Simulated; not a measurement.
# IrCl4, r2SCAN: a self-consistent calculation at fixed positions

Program: an electronic-structure code (development build), plane waves with its own PAW datasets. The system is an isolated atom, molecule or cluster in a periodic box.

## Input

Lengths are in Å, energies in eV and positions fractional. Keys for the starting density, mixing and convergence are left out.

```yaml
crystal:
  lattice:
    - [15.094242, 0.0, 0.0]
    - [0.0, 15.218187, 0.0]
    - [0.0, 0.0, 15.068625]
  atoms:
    - { symbol: Ir, position: [0.475782387, 0.476705963, 0.465151227], spin: 1 }
    - { symbol: Cl, position: [0.375271227, 0.372214818, 0.375909191] }
    - { symbol: Cl, position: [0.624728773, 0.417392368, 0.479484445] }
    - { symbol: Cl, position: [0.406833733, 0.478215831, 0.624090809] }
    - { symbol: Cl, position: [0.47824213, 0.627785182, 0.402272185] }
kpoints:
  mp_grid: { grid: [1, 1, 1], shift: [0.0, 0.0, 0.0] }
magnetization:
  spin_polarized: true
scf:
  occupations: { method: fermi_dirac }
hamiltonian:
  pseudopotentials: { kind: paw }
  xc: r2scan
basis:
  ecutwfc: 500
```

## Result

- Free energy: -16281.4176 eV per cell, -3256.2835 eV per atom (its zero depends on the PAW datasets)
- Energy extrapolated to zero smearing: -16281.4054 eV per cell
- Valence electrons: 45
- k-points at the start of the run: 1
- Spin: collinear
- Total spin moment of the cell: about 5.0 μB

Electrons near each atom are the smooth valence density's integral over a sphere (radii in Å: Ir 1.40, Cl 1.28). The spheres may overlap, only waves up to 11 Å⁻¹ are summed, and the values aren't ionic charges. The spin moments are the program's own, from other spheres that don't overlap.

| Atom | Electrons | Spin moment, μB |
|---|---|---|
| Ir 1 | 15.16 | 2.51 |
| Cl 2 | 6.02 | 0.41 |
| Cl 3 | 6.07 | 0.39 |
| Cl 4 | 6.01 | 0.44 |
| Cl 5 | 6.05 | 0.38 |

Long-wave Fourier components of the smooth valence density, as its integral over the cell times exp(-iG·r), in electrons:

| h k l | d, Å | Re | Im |
|---|---|---|---|
| 0 1 0 | 15.218 | -38.5 | -6.72 |
| 1 0 0 | 15.094 | -38.4 | -7.23 |
| 0 0 1 | 15.069 | -38.1 | -8.36 |
| 1 1 0 | 10.717 | 31.8 | 9.94 |
| 1 -1 0 | 10.717 | 34.3 | 1.82 |
| 0 1 1 | 10.708 | 32.0 | 11.1 |
| 0 1 -1 | 10.708 | 33.8 | 0.24 |
| 1 0 1 | 10.664 | 31.6 | 11.7 |
| 1 0 -1 | 10.664 | 33.9 | -2.78 |
| 1 1 1 | 8.733 | -28.2 | -10.7 |
| 1 1 -1 | 8.733 | -28.2 | -3.73 |
| 1 -1 1 | 8.733 | -28.6 | -6.33 |
| 1 -1 -1 | 8.733 | -28.9 | 6.14 |
| 0 2 0 | 7.609 | 23.4 | 11.5 |

This state isn't known to be the ground state.
